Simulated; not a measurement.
# K3C6S6, r2SCAN: a self-consistent calculation at fixed positions

Program: an electronic-structure code (development build), plane waves with its own PAW datasets. The cell is a known structure type with other elements put in, then strained and with its atoms displaced. It was generated, and needn't be a real material.

## Input

Lengths are in Å, energies in eV and positions fractional. Keys for the starting density, mixing and convergence are left out.

```yaml
crystal:
  lattice:
    - [9.062613, 0.025598, 0.046724]
    - [-4.509133, 7.969297, 0.05738]
    - [0.020627, 0.04116, 4.049462]
  atoms:
    - { symbol: K, position: [0.482944, 0.492043, 0.484578] }
    - { symbol: K, position: [0.010573, 0.495016, 0.505682] }
    - { symbol: K, position: [0.492961, 0.993604, 0.525057] }
    - { symbol: C, position: [0.908055, 0.809806, 0.001672] }
    - { symbol: C, position: [0.099648, 0.91954, 0.990388] }
    - { symbol: C, position: [0.179859, 0.09193, 0.008435] }
    - { symbol: C, position: [0.089429, 0.163496, 0.042308] }
    - { symbol: C, position: [0.915157, 0.09994, 0.017793] }
    - { symbol: C, position: [0.819348, 0.918028, 0.006979] }
    - { symbol: S, position: [0.784383, 0.593156, 0.038774] }
    - { symbol: S, position: [0.20587, 0.805715, 0.006676] }
    - { symbol: S, position: [0.422789, 0.200907, 0.997614] }
    - { symbol: S, position: [0.208164, 0.415638, 0.020606] }
    - { symbol: S, position: [0.802431, 0.208331, 0.999131] }
    - { symbol: S, position: [0.593914, 0.776943, 0.988713] }
kpoints:
  mp_grid: { grid: [3, 3, 5], shift: [0.0, 0.5, 0.5] }
magnetization:
  spin_polarized: false
scf:
  occupations: { method: cold, width: 0.2717 }
  lower_state_search: "off"
hamiltonian:
  pseudopotentials: { kind: paw }
  xc: r2scan
basis:
  ecutwfc: 500
```

## Result

- Free energy: -11573.4104 eV per cell, -771.5607 eV per atom (its zero depends on the PAW datasets)
- Energy extrapolated to zero smearing: -11573.4089 eV per cell
- Valence electrons: 87
- k-points at the start of the run: 23
- Spin: not polarised

Electrons near each atom are the smooth valence density's integral over a sphere (radii in Å: K 1.40, C 1.06, S 1.32). The spheres may overlap, only waves up to 11 Å⁻¹ are summed, and the values aren't ionic charges.

| Atom | Electrons |
|---|---|
| K 1 | 7.91 |
| K 2 | 7.89 |
| K 3 | 7.89 |
| C 4 | 4.21 |
| C 5 | 4.49 |
| C 6 | 4.74 |
| C 7 | 4.64 |
| C 8 | 4.54 |
| C 9 | 4.24 |
| S 10 | 5.47 |
| S 11 | 5.52 |
| S 12 | 5.29 |
| S 13 | 5.26 |
| S 14 | 5.50 |
| S 15 | 5.40 |

Long-wave Fourier components of the smooth valence density, as its integral over the cell times exp(-iG·r), in electrons:

| h k l | d, Å | Re | Im |
|---|---|---|---|
| 0 1 0 | 7.981 | 4.25 | -0.40 |
| 1 0 0 | 7.899 | 3.88 | -1.58 |
| 1 -1 0 | 7.862 | 5.03 | 0.65 |
| 1 1 0 | 4.599 | -5.79 | -0.59 |
| 1 -2 0 | 4.577 | -7.01 | -2.83 |
| 2 -1 0 | 4.531 | -6.82 | 1.66 |
| 0 0 1 | 4.049 | 21.1 | -1.84 |
| 0 2 0 | 3.990 | 11.0 | -0.03 |
| 2 0 0 | 3.950 | 10.4 | 0.49 |
| 2 -2 0 | 3.931 | 10.3 | 0.17 |
| 0 1 1 | 3.640 | 14.6 | 1.88 |
| 1 0 1 | 3.631 | 14.7 | -0.27 |
| 1 -1 -1 | 3.601 | 15.1 | 1.55 |
| 1 -1 1 | 3.598 | 15.4 | -4.04 |

This state isn't known to be the ground state.
